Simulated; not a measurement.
# Zr2V4, HSE06: a self-consistent calculation at fixed positions

Program: an electronic-structure code (development build), plane waves with its own PAW datasets. The cell is a known structure type with other elements put in, at an estimated volume. It was generated, and needn't be a real material.

## Input

Lengths are in Å, energies in eV and positions fractional. Keys for the starting density, mixing and convergence are left out.

```yaml
crystal:
  lattice:
    - [0.0, 3.64087, 3.64087]
    - [3.64087, 0.0, 3.64087]
    - [3.64087, 3.64087, 0.0]
  atoms:
    - { symbol: Zr, position: [0.0, 0.0, 0.0] }
    - { symbol: Zr, position: [0.25, 0.25, 0.25] }
    - { symbol: V, position: [0.625, 0.625, 0.625], spin: 2.0 }
    - { symbol: V, position: [0.125, 0.625, 0.625], spin: -2.0 }
    - { symbol: V, position: [0.625, 0.625, 0.125], spin: 2.0 }
    - { symbol: V, position: [0.625, 0.125, 0.625], spin: -2.0 }
kpoints:
  mp_grid: { grid: [4, 4, 4], shift: [0, 0, 0] }
magnetization:
  spin_polarized: true
scf:
  occupations: { method: fermi_dirac }
hamiltonian:
  pseudopotentials: { kind: paw }
  xc: hse06
basis:
  ecutwfc: 420
```

## Result

- Free energy: -20015.6673 eV per cell, -3335.9445 eV per atom (its zero depends on the PAW datasets)
- Energy extrapolated to zero smearing: -20015.5643 eV per cell
- Valence electrons: 76
- k-points at the start of the run: 18
- Spin: collinear
- Total spin moment of the cell: about 0.0 μB

Electrons near each atom are the smooth valence density's integral over a sphere (radii in Å: Zr 1.40, V 1.40). The spheres may overlap, only waves up to 11 Å⁻¹ are summed, and the values aren't ionic charges. The spin moments are the program's own, from other spheres that don't overlap.

| Atom | Electrons | Spin moment, μB |
|---|---|---|
| Zr 1 | 10.12 | 0.00 |
| Zr 2 | 10.12 | 0.00 |
| V 3 | 12.50 | 1.58 |
| V 4 | 12.50 | -1.58 |
| V 5 | 12.50 | 1.58 |
| V 6 | 12.50 | -1.58 |

Long-wave Fourier components of the smooth valence density, as its integral over the cell times exp(-iG·r), in electrons:

| h k l | d, Å | Re | Im |
|---|---|---|---|
| 0 0 1 | 4.204 | -6.28 | 6.28 |
| 0 1 0 | 4.204 | -6.28 | 6.28 |
| 1 0 0 | 4.204 | -6.28 | 6.28 |
| 1 1 1 | 4.204 | -6.28 | -6.28 |
| 0 1 -1 | 2.575 | 9.70 | 0.00 |
| 1 0 -1 | 2.575 | 9.70 | 0.00 |
| 1 1 2 | 2.575 | 9.58 | 0.00 |
| 1 2 1 | 2.575 | 9.70 | 0.00 |
| 1 -1 0 | 2.575 | 9.59 | 0.00 |
| 2 1 1 | 2.575 | 9.70 | 0.00 |
| 0 1 2 | 2.196 | 12.6 | 12.6 |
| 0 2 1 | 2.196 | 12.6 | 12.6 |
| 1 0 2 | 2.196 | 12.6 | 12.6 |
| 1 1 -1 | 2.196 | 12.5 | -12.5 |

This state isn't known to be the ground state.
